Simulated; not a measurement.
# Mo2Zn2O8, PBE with spin-orbit coupling: a self-consistent calculation at fixed positions

Program: an electronic-structure code (development build), plane waves with its own PAW datasets. The cell is a known structure type with other elements put in, then strained and with its atoms displaced. It was generated, and needn't be a real material.

## Input

Lengths are in Å, energies in eV and positions fractional. Keys for the starting density, mixing and convergence are left out.

```yaml
crystal:
  lattice:
    - [4.855092, 0.045135, -0.029699]
    - [0.05259, 5.578517, -0.002632]
    - [-0.159734, -0.003484, 4.90042]
  atoms:
    - { symbol: Mo, position: [0.996522, 0.174528, 0.238243] }
    - { symbol: Mo, position: [0.993033, 0.833557, 0.750583] }
    - { symbol: Zn, position: [0.515013, 0.304348, 0.749123] }
    - { symbol: Zn, position: [0.505217, 0.680007, 0.250173] }
    - { symbol: O, position: [0.24435, 0.364136, 0.384546] }
    - { symbol: O, position: [0.758633, 0.360095, 0.104338] }
    - { symbol: O, position: [0.757404, 0.621165, 0.628295] }
    - { symbol: O, position: [0.237895, 0.616146, 0.876087] }
    - { symbol: O, position: [0.199774, 0.101528, 0.951289] }
    - { symbol: O, position: [0.800386, 0.091582, 0.554892] }
    - { symbol: O, position: [0.808676, 0.904495, 0.036771] }
    - { symbol: O, position: [0.200375, 0.880963, 0.441794] }
kpoints:
  mp_grid: { grid: [4, 3, 4], shift: [0.5, 0.0, 0.5] }
magnetization:
  noncollinear: true
  spin_orbit: true
scf:
  occupations: { method: fermi_dirac }
hamiltonian:
  pseudopotentials: { kind: paw_fr }
  xc: pbe
basis:
  ecutwfc: 420
```

## Result

- Free energy: -21091.3406 eV per cell, -1757.6117 eV per atom (its zero depends on the PAW datasets)
- Energy extrapolated to zero smearing: -21091.3406 eV per cell
- Valence electrons: 100
- k-points at the start of the run: 24
- Spin: spinor wavefunctions, with every site's spin moment under 0.01 μB

Electrons near each atom are the smooth valence density's integral over a sphere (radii in Å: Mo 1.40, Zn 1.40, O 0.95). The spheres may overlap, only waves up to 11 Å⁻¹ are summed, and the values aren't ionic charges.

| Atom | Electrons |
|---|---|
| Mo 1 | 14.85 |
| Mo 2 | 14.81 |
| Zn 3 | 11.21 |
| Zn 4 | 11.05 |
| O 5 | 5.75 |
| O 6 | 5.90 |
| O 7 | 5.77 |
| O 8 | 5.74 |
| O 9 | 5.86 |
| O 10 | 5.84 |
| O 11 | 5.92 |
| O 12 | 5.79 |

Long-wave Fourier components of the smooth valence density, as the integral over the cell of the density times exp(-iG·r), in electrons:

| h k l | d, Å | Re | Im |
|---|---|---|---|
| 0 1 0 | 5.578 | 5.23 | -0.95 |
| 0 0 1 | 4.899 | 1.32 | 1.19 |
| 1 0 0 | 4.851 | 9.14 | 1.77 |
| 1 1 0 | 3.695 | 20.6 | 1.05 |
| 0 1 -1 | 3.682 | 5.27 | -1.95 |
| 0 1 1 | 3.680 | -4.11 | -1.00 |
| 1 -1 0 | 3.627 | 19.0 | 0.15 |
| 1 0 -1 | 3.516 | 3.20 | 0.42 |
| 1 0 1 | 3.382 | -0.69 | 0.84 |
| 1 1 -1 | 2.993 | 28.4 | -0.33 |
| 1 -1 -1 | 2.955 | -26.8 | 0.95 |
| 1 1 1 | 2.908 | -27.2 | -1.09 |
| 1 -1 1 | 2.876 | 27.4 | -0.18 |
| 0 2 0 | 2.789 | -14.8 | -0.61 |

This state isn't known to be the ground state.
